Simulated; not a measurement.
# B2N4Li6, PBE: a self-consistent calculation at fixed positions

Program: an electronic-structure code (development build), plane waves with its own PAW datasets. The cell is strained, with displaced atoms. It was generated, and needn't be a real material.

## Input

Lengths are in Å, energies in eV and positions fractional. Keys for the starting density, mixing and convergence are left out.

```yaml
crystal:
  lattice:
    - [4.705751, -0.024179, 0.199002]
    - [-0.024179, 4.63526, -0.084196]
    - [0.225388, -0.09536, 5.170033]
  atoms:
    - { symbol: B, position: [0.02203, 0.002647, 0.004096] }
    - { symbol: B, position: [0.493008, 0.485094, 0.497157] }
    - { symbol: "N", position: [0.280583, 0.297808, 0.501868] }
    - { symbol: "N", position: [0.207978, 0.786431, 0.018398] }
    - { symbol: "N", position: [0.698836, 0.713163, 0.492675] }
    - { symbol: "N", position: [0.818586, 0.200445, 0.991088] }
    - { symbol: Li, position: [0.999047, 0.478788, 0.245863] }
    - { symbol: Li, position: [0.983434, 0.484489, 0.742887] }
    - { symbol: Li, position: [0.483371, 0.007418, 0.263572] }
    - { symbol: Li, position: [0.493517, 0.982406, 0.747874] }
    - { symbol: Li, position: [0.004807, 0.997952, 0.494041] }
    - { symbol: Li, position: [0.502297, 0.510433, 0.981204] }
kpoints:
  mp_grid: { grid: [4, 4, 4], shift: [0.5, 0.0, 0.5] }
magnetization:
  spin_polarized: false
scf:
  occupations: { method: fermi_dirac }
  lower_state_search: "off"
hamiltonian:
  pseudopotentials: { kind: paw }
  xc: pbe
basis:
  ecutwfc: 420
```

## Result

- Free energy: -3085.4913 eV per cell, -257.1243 eV per atom (its zero depends on the PAW datasets)
- Energy extrapolated to zero smearing: -3085.4913 eV per cell
- Valence electrons: 44
- k-points at the start of the run: 32
- Spin: not polarised

Electrons near each atom are the smooth valence density's integral over a sphere (radii in Å: B 1.15, N 1.02, Li 1.40). The spheres may overlap, only waves up to 11 Å⁻¹ are summed, and the values aren't ionic charges.

| Atom | Electrons |
|---|---|
| B 1 | 4.42 |
| B 2 | 4.25 |
| N 3 | 5.18 |
| N 4 | 5.13 |
| N 5 | 5.03 |
| N 6 | 5.12 |
| Li 7 | 3.42 |
| Li 8 | 3.43 |
| Li 9 | 3.36 |
| Li 10 | 3.33 |
| Li 11 | 3.37 |
| Li 12 | 3.19 |

Long-wave Fourier components of the smooth valence density, as its integral over the cell times exp(-iG·r), in electrons:

| h k l | d, Å | Re | Im |
|---|---|---|---|
| 0 0 1 | 5.153 | -0.31 | -0.34 |
| 1 0 0 | 4.692 | 0.78 | -0.89 |
| 0 1 0 | 4.633 | 0.07 | -0.21 |
| 1 0 1 | 3.627 | 3.33 | -0.45 |
| 0 1 -1 | 3.509 | 2.65 | 0.59 |
| 0 1 1 | 3.385 | 3.44 | -0.10 |
| 1 0 -1 | 3.331 | 4.45 | 0.23 |
| 1 -1 0 | 3.310 | 0.23 | 1.42 |
| 1 1 0 | 3.284 | -0.20 | -1.84 |
| 1 -1 1 | 2.901 | -12.9 | 0.32 |
| 1 1 1 | 2.813 | 13.0 | -0.54 |
| 1 1 -1 | 2.727 | 12.1 | -0.59 |
| 1 -1 -1 | 2.682 | -10.9 | 0.00 |
| 0 0 2 | 2.577 | 10.4 | 0.36 |

This state isn't known to be the ground state.
